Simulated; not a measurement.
# Ni4Sm2, PBE: a self-consistent calculation at fixed positions

Program: an electronic-structure code (development build), plane waves with its own PAW datasets. The cell matches entry 1539318 of the Crystallography Open Database, at 1.043 times its volume per atom.

## Input

Lengths are in Å, energies in eV and positions fractional. Keys for the starting density, mixing and convergence are left out.

```yaml
crystal:
  lattice:
    - [0.0, 3.66388521, 3.66388521]
    - [3.66388521, 0.0, 3.66388521]
    - [3.66388521, 3.66388521, 0.0]
  atoms:
    - { symbol: Ni, position: [0.625, 0.625, 0.625] }
    - { symbol: Ni, position: [0.125, 0.625, 0.625] }
    - { symbol: Ni, position: [0.625, 0.625, 0.125] }
    - { symbol: Ni, position: [0.625, 0.125, 0.625] }
    - { symbol: Sm, position: [0.0, 0.0, 0.0] }
    - { symbol: Sm, position: [0.25, 0.25, 0.25] }
kpoints:
  mp_grid: { grid: [4, 4, 4], shift: [0.0, 0.0, 0.0] }
magnetization:
  spin_polarized: true
scf:
  occupations: { method: gaussian, width: 0.0629 }
hamiltonian:
  pseudopotentials: { kind: paw }
  xc: pbe
basis:
  ecutwfc: 420
```

## Result

- Free energy: -39849.4831 eV per cell, -6641.5805 eV per atom (its zero depends on the PAW datasets)
- Energy extrapolated to zero smearing: -39849.4647 eV per cell
- Valence electrons: 104
- k-points at the start of the run: 36 (the crystal's symmetry wasn't imposed)
- Spin: collinear
- Total spin moment of the cell: about 10.8 μB

Electrons near each atom are the smooth valence density's integral over a sphere (radii in Å: Ni 1.38, Sm 1.40). The spheres may overlap, only waves up to 11 Å⁻¹ are summed, and the values aren't ionic charges. The spin moments are the program's own, from other spheres that don't overlap.

| Atom | Electrons | Spin moment, μB |
|---|---|---|
| Ni 1 | 17.63 | -0.23 |
| Ni 2 | 17.63 | -0.23 |
| Ni 3 | 17.63 | -0.23 |
| Ni 4 | 17.63 | -0.24 |
| Sm 5 | 13.93 | 5.57 |
| Sm 6 | 13.93 | 5.57 |

Long-wave Fourier components of the smooth valence density, as its integral over the cell times exp(-iG·r), in electrons:

| h k l | d, Å | Re | Im |
|---|---|---|---|
| 0 1 0 | 4.231 | -10.6 | 10.6 |
| 1 0 0 | 4.231 | -10.6 | 10.6 |
| 0 0 1 | 4.231 | -10.6 | 10.6 |
| 1 1 1 | 4.231 | -10.6 | -10.6 |
| 1 -1 0 | 2.591 | 14.9 | 0.00 |
| 0 1 -1 | 2.591 | 14.9 | 0.00 |
| 1 0 -1 | 2.591 | 14.9 | 0.00 |
| 1 2 1 | 2.591 | 14.9 | 0.00 |
| 2 1 1 | 2.591 | 14.9 | 0.00 |
| 1 1 2 | 2.591 | 14.9 | 0.00 |
| 0 2 1 | 2.209 | 22.0 | 22.0 |
| 2 0 1 | 2.209 | 22.0 | 22.0 |
| 1 1 -1 | 2.209 | 22.0 | -22.0 |
| 1 2 0 | 2.209 | 22.0 | 22.0 |

This state isn't known to be the ground state. An open f shell has many self-consistent states, and a run often ends in a higher one.
